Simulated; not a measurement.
# N2Ba4H2, PBE: a self-consistent calculation at fixed positions

Program: an electronic-structure code (development build), plane waves with its own PAW datasets. The cell is disordered. It was generated, and needn't be a real material.

## Input

Lengths are in Å, energies in eV and positions fractional. Keys for the starting density, mixing and convergence are left out.

```yaml
crystal:
  lattice:
    - [5.615152, 0.721086, 0.932387]
    - [0.285035, 6.128343, 0.753708]
    - [-0.815569, -0.914778, 5.892998]
  atoms:
    - { symbol: "N", position: [0.288269, 0.971064, 0.784479] }
    - { symbol: "N", position: [0.551791, 0.015091, 0.048198] }
    - { symbol: Ba, position: [0.671975, 0.16892, 0.676815] }
    - { symbol: Ba, position: [0.16614, 0.502726, 0.941075] }
    - { symbol: Ba, position: [0.825922, 0.625695, 0.44005] }
    - { symbol: Ba, position: [0.19292, 0.029861, 0.332908] }
    - { symbol: H, position: [0.670113, 0.755154, 0.06831] }
    - { symbol: H, position: [0.675121, 0.999893, 0.288443] }
kpoints:
  mp_grid: { grid: [3, 3, 3], shift: [0.5, 0.5, 0.5] }
magnetization:
  spin_polarized: false
scf:
  occupations: { method: fermi_dirac, width: 0.0301 }
  lower_state_search: "off"
hamiltonian:
  pseudopotentials: { kind: paw }
  xc: pbe
basis:
  ecutwfc: 420
```

## Result

- Free energy: -24593.2736 eV per cell, -3074.1592 eV per atom (its zero depends on the PAW datasets)
- Energy extrapolated to zero smearing: -24593.2679 eV per cell
- Valence electrons: 52
- k-points at the start of the run: 14
- Spin: not polarised

Electrons near each atom are the smooth valence density's integral over a sphere (radii in Å: N 1.02, Ba 1.40, H 0.66). The spheres may overlap, only waves up to 11 Å⁻¹ are summed, and the values aren't ionic charges.

| Atom | Electrons |
|---|---|
| N 1 | 4.39 |
| N 2 | 4.44 |
| Ba 3 | 7.47 |
| Ba 4 | 7.38 |
| Ba 5 | 7.46 |
| Ba 6 | 7.43 |
| H 7 | 0.54 |
| H 8 | 0.61 |

Long-wave Fourier components of the smooth valence density, as its integral over the cell times exp(-iG·r), in electrons:

| h k l | d, Å | Re | Im |
|---|---|---|---|
| 0 1 0 | 6.064 | 8.53 | -1.12 |
| 0 0 1 | 6.014 | -0.85 | 2.08 |
| 1 0 0 | 5.633 | -0.53 | -1.70 |
| 1 1 0 | 4.584 | -9.68 | 0.33 |
| 0 1 -1 | 4.358 | -5.26 | 0.47 |
| 0 1 1 | 4.188 | 3.54 | -1.05 |
| 1 0 1 | 4.142 | -3.53 | -10.4 |
| 1 0 -1 | 4.081 | -4.13 | -4.12 |
| 1 -1 0 | 3.784 | -8.46 | -6.18 |
| 1 1 -1 | 3.678 | 1.07 | 1.84 |
| 1 1 1 | 3.615 | -7.73 | 9.41 |
| 1 -1 1 | 3.254 | -6.53 | 1.32 |
| 1 -1 -1 | 3.154 | -3.92 | 14.2 |
| 0 2 0 | 3.032 | 11.6 | -7.33 |

This state isn't known to be the ground state.
